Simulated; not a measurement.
# Os2Ti2, PBEsol: a self-consistent calculation at fixed positions

Program: an electronic-structure code (development build), plane waves with its own PAW datasets. The cell is a known structure type with other elements put in, at an estimated volume. It was generated, and needn't be a real material.

## Input

Lengths are in Å, energies in eV and positions fractional. Keys for the starting density, mixing and convergence are left out.

```yaml
crystal:
  lattice:
    - [3.06225681, 3.06225681, 0.0]
    - [0.0, 3.06225681, 3.06225681]
    - [3.06225681, 0.0, 3.06225681]
  atoms:
    - { symbol: Os, position: [0.0, 0.0, 0.0], spin: 2, spin_axis: [-0.27654, 0.05947, -0.95916] }
    - { symbol: Os, position: [0.5, 0.5, 0.5], spin: 2, spin_axis: [0.15018, -0.86954, -0.47047] }
    - { symbol: Ti, position: [0.25, 0.25, 0.25], spin: 1, spin_axis: [0.77966, 0.39111, 0.48905] }
    - { symbol: Ti, position: [0.75, 0.75, 0.75], spin: 1, spin_axis: [-0.83956, -0.53331, -0.10355] }
kpoints:
  mp_grid: { grid: [5, 5, 5], shift: [0.0, 0.0, 0.0] }
magnetization:
  noncollinear: true
  spin_orbit: false
scf:
  occupations: { method: fermi_dirac }
hamiltonian:
  pseudopotentials: { kind: paw }
  xc: pbesol
basis:
  ecutwfc: 420
```

## Result

- Free energy: -27452.7764 eV per cell, -6863.1941 eV per atom (its zero depends on the PAW datasets)
- Energy extrapolated to zero smearing: -27452.7672 eV per cell
- Valence electrons: 56
- k-points at the start of the run: 14
- Spin: spinor wavefunctions, with every site's spin moment under 0.01 μB

Electrons near each atom are the smooth valence density's integral over a sphere (radii in Å: Os 1.40, Ti 1.40). The spheres may overlap, only waves up to 11 Å⁻¹ are summed, and the values aren't ionic charges.

| Atom | Electrons |
|---|---|
| Os 1 | 15.03 |
| Os 2 | 15.03 |
| Ti 3 | 11.42 |
| Ti 4 | 11.42 |

Long-wave Fourier components of the smooth valence density, as its integral over the cell times exp(-iG·r), in electrons:

| h k l | d, Å | Re | Im |
|---|---|---|---|
| 0 1 1 | 3.062 | 3.71 | 0.00 |
| 1 0 1 | 3.062 | 3.71 | 0.00 |
| 1 1 0 | 3.062 | 3.71 | 0.00 |
| 0 1 -1 | 2.165 | 22.2 | 0.00 |
| 1 0 -1 | 2.165 | 22.2 | 0.00 |
| 1 1 2 | 2.165 | 22.2 | 0.00 |
| 1 2 1 | 2.165 | 22.2 | 0.00 |
| 1 -1 0 | 2.165 | 22.2 | 0.00 |
| 2 1 1 | 2.165 | 22.2 | 0.00 |
| 0 0 2 | 1.768 | -0.18 | 0.00 |
| 0 2 0 | 1.768 | -0.18 | 0.00 |
| 2 0 0 | 1.768 | -0.18 | 0.00 |
| 2 2 2 | 1.768 | -0.18 | 0.00 |
| 0 2 2 | 1.531 | 11.5 | 0.00 |

This state isn't known to be the ground state.
